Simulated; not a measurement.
# HfRb2F6, r2SCAN: a self-consistent calculation at fixed positions

Program: an electronic-structure code (development build), plane waves with its own PAW datasets. The cell is a known structure type with other elements put in, then strained and with its atoms displaced. It was generated, and needn't be a real material.

## Input

Lengths are in Å, energies in eV and positions fractional. Keys for the starting density, mixing and convergence are left out.

```yaml
crystal:
  lattice:
    - [3.328179, 5.591214, -0.008306]
    - [-3.191303, 5.512189, -0.089806]
    - [0.063771, -0.044323, 4.993185]
  atoms:
    - { symbol: Hf, position: [0.993976, 0.002661, 0.008511] }
    - { symbol: Rb, position: [0.332392, 0.332133, 0.692911] }
    - { symbol: Rb, position: [0.666595, 0.670763, 0.298547] }
    - { symbol: F, position: [0.161646, 0.673076, 0.194515] }
    - { symbol: F, position: [0.163979, 0.153869, 0.203428] }
    - { symbol: F, position: [0.678182, 0.14948, 0.193645] }
    - { symbol: F, position: [0.840105, 0.319853, 0.807479] }
    - { symbol: F, position: [0.319106, 0.841079, 0.805039] }
    - { symbol: F, position: [0.830329, 0.845729, 0.80024] }
kpoints:
  mp_grid: { grid: [3, 3, 4], shift: [0.0, 0.5, 0.5] }
magnetization:
  spin_polarized: false
scf:
  occupations: { method: fermi_dirac }
  lower_state_search: "off"
hamiltonian:
  pseudopotentials: { kind: paw }
  xc: r2scan
basis:
  ecutwfc: 500
```

## Result

- Free energy: -27162.7449 eV per cell, -3018.0828 eV per atom (its zero depends on the PAW datasets)
- Energy extrapolated to zero smearing: -27162.7449 eV per cell
- Valence electrons: 86
- k-points at the start of the run: 18
- Spin: not polarised

Electrons near each atom are the smooth valence density's integral over a sphere (radii in Å: Hf 1.40, Rb 1.40, F 0.96). The spheres may overlap, only waves up to 11 Å⁻¹ are summed, and the values aren't ionic charges.

| Atom | Electrons |
|---|---|
| Hf 1 | 24.20 |
| Rb 2 | 7.43 |
| Rb 3 | 7.43 |
| F 4 | 6.73 |
| F 5 | 6.75 |
| F 6 | 6.75 |
| F 7 | 6.73 |
| F 8 | 6.73 |
| F 9 | 6.74 |

Long-wave Fourier components of the smooth valence density, as its integral over the cell times exp(-iG·r), in electrons:

| h k l | d, Å | Re | Im |
|---|---|---|---|
| 1 0 0 | 5.681 | 23.5 | 0.82 |
| 0 1 0 | 5.560 | 24.8 | -0.17 |
| 1 1 0 | 5.550 | 23.0 | 0.77 |
| 0 0 1 | 4.991 | 30.4 | -1.28 |
| 1 0 1 | 3.774 | 22.7 | 0.15 |
| 0 1 -1 | 3.773 | 23.7 | 1.06 |
| 1 1 -1 | 3.745 | 23.2 | 0.93 |
| 1 0 -1 | 3.726 | 24.1 | 2.25 |
| 1 1 1 | 3.678 | 24.4 | -0.22 |
| 0 1 1 | 3.658 | 23.2 | -1.17 |
| 1 -1 0 | 3.258 | 15.9 | 1.85 |
| 2 1 0 | 3.252 | 15.7 | 0.20 |
| 1 2 0 | 3.184 | 15.5 | 0.04 |
| 2 0 0 | 2.841 | -4.23 | 0.98 |

This state isn't known to be the ground state.
